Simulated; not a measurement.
# SnTl2In2S6, r2SCAN: a self-consistent calculation at fixed positions

Program: an electronic-structure code (development build), plane waves with its own PAW datasets. The cell is a slab in vacuum. It was generated, and needn't be a real material.

## Input

Lengths are in Å, energies in eV and positions fractional. Keys for the starting density, mixing and convergence are left out.

```yaml
crystal:
  lattice:
    - [7.281737, 0.0, 0.0]
    - [-3.766173, -5.947544, 0.0]
    - [0.0, 0.0, 23.26187334]
  atoms:
    - { symbol: Sn, position: [0.975572, 0.997203, 0.55141971] }
    - { symbol: Tl, position: [0.638059, 0.299259, 0.36540479] }
    - { symbol: Tl, position: [0.32, 0.687276, 0.43276713] }
    - { symbol: In, position: [0.642429, 0.303764, 0.53328902] }
    - { symbol: In, position: [0.327973, 0.647999, 0.57377296] }
    - { symbol: S, position: [0.321421, 0.212819, 0.48080577] }
    - { symbol: S, position: [0.893191, 0.688579, 0.48268523] }
    - { symbol: S, position: [0.757523, 0.109358, 0.48147491] }
    - { symbol: S, position: [0.645789, 0.789257, 0.63335554] }
    - { symbol: S, position: [0.077888, 0.312874, 0.63357607] }
    - { symbol: S, position: [0.17225, 0.874703, 0.63459521] }
kpoints:
  mp_grid: { grid: [3, 3, 1], shift: [0.0, 0.5, 0.0] }
magnetization:
  spin_polarized: false
scf:
  occupations: { method: fermi_dirac }
  lower_state_search: "off"
hamiltonian:
  pseudopotentials: { kind: paw }
  xc: r2scan
efield:
  axis: 3
  dipole_correction: true
  amplitude: 0.255
basis:
  ecutwfc: 500
```

## Result

- Free energy: -45613.4926 eV per cell, -4146.6811 eV per atom (its zero depends on the PAW datasets)
- Energy extrapolated to zero smearing: -45613.3435 eV per cell
- Valence electrons: 102
- k-points at the start of the run: 5
- Spin: not polarised

Electrons near each atom are the smooth valence density's integral over a sphere (radii in Å: Sn 1.40, Tl 1.40, In 1.40, S 1.32). The spheres may overlap, only waves up to 11 Å⁻¹ are summed, and the values aren't ionic charges.

| Atom | Electrons |
|---|---|
| Sn 1 | 12.01 |
| Tl 2 | 11.09 |
| Tl 3 | 11.13 |
| In 4 | 11.46 |
| In 5 | 11.40 |
| S 6 | 5.26 |
| S 7 | 5.24 |
| S 8 | 5.34 |
| S 9 | 5.11 |
| S 10 | 5.07 |
| S 11 | 4.97 |

Long-wave Fourier components of the smooth valence density, as its integral over the cell times exp(-iG·r), in electrons:

| h k l | d, Å | Re | Im |
|---|---|---|---|
| 0 0 1 | 23.262 | -86.9 | 9.22 |
| 0 0 2 | 11.631 | 50.9 | -14.5 |
| 0 0 3 | 7.754 | -14.8 | 14.7 |
| 1 -1 0 | 6.269 | -7.43 | 1.23 |
| 1 0 0 | 6.152 | -6.32 | -0.15 |
| 1 -1 1 | 6.053 | -4.49 | 7.53 |
| 1 -1 -1 | 6.053 | 15.4 | -10.3 |
| 1 0 1 | 5.948 | 11.2 | 9.91 |
| 1 0 -1 | 5.948 | -1.86 | -9.13 |
| 0 1 0 | 5.947 | 0.07 | -1.13 |
| 0 0 4 | 5.816 | -5.17 | -11.7 |
| 0 1 1 | 5.762 | -9.18 | 6.29 |
| 0 1 -1 | 5.762 | 7.76 | -5.30 |
| 1 -1 2 | 5.518 | 11.8 | -12.1 |

This state isn't known to be the ground state.
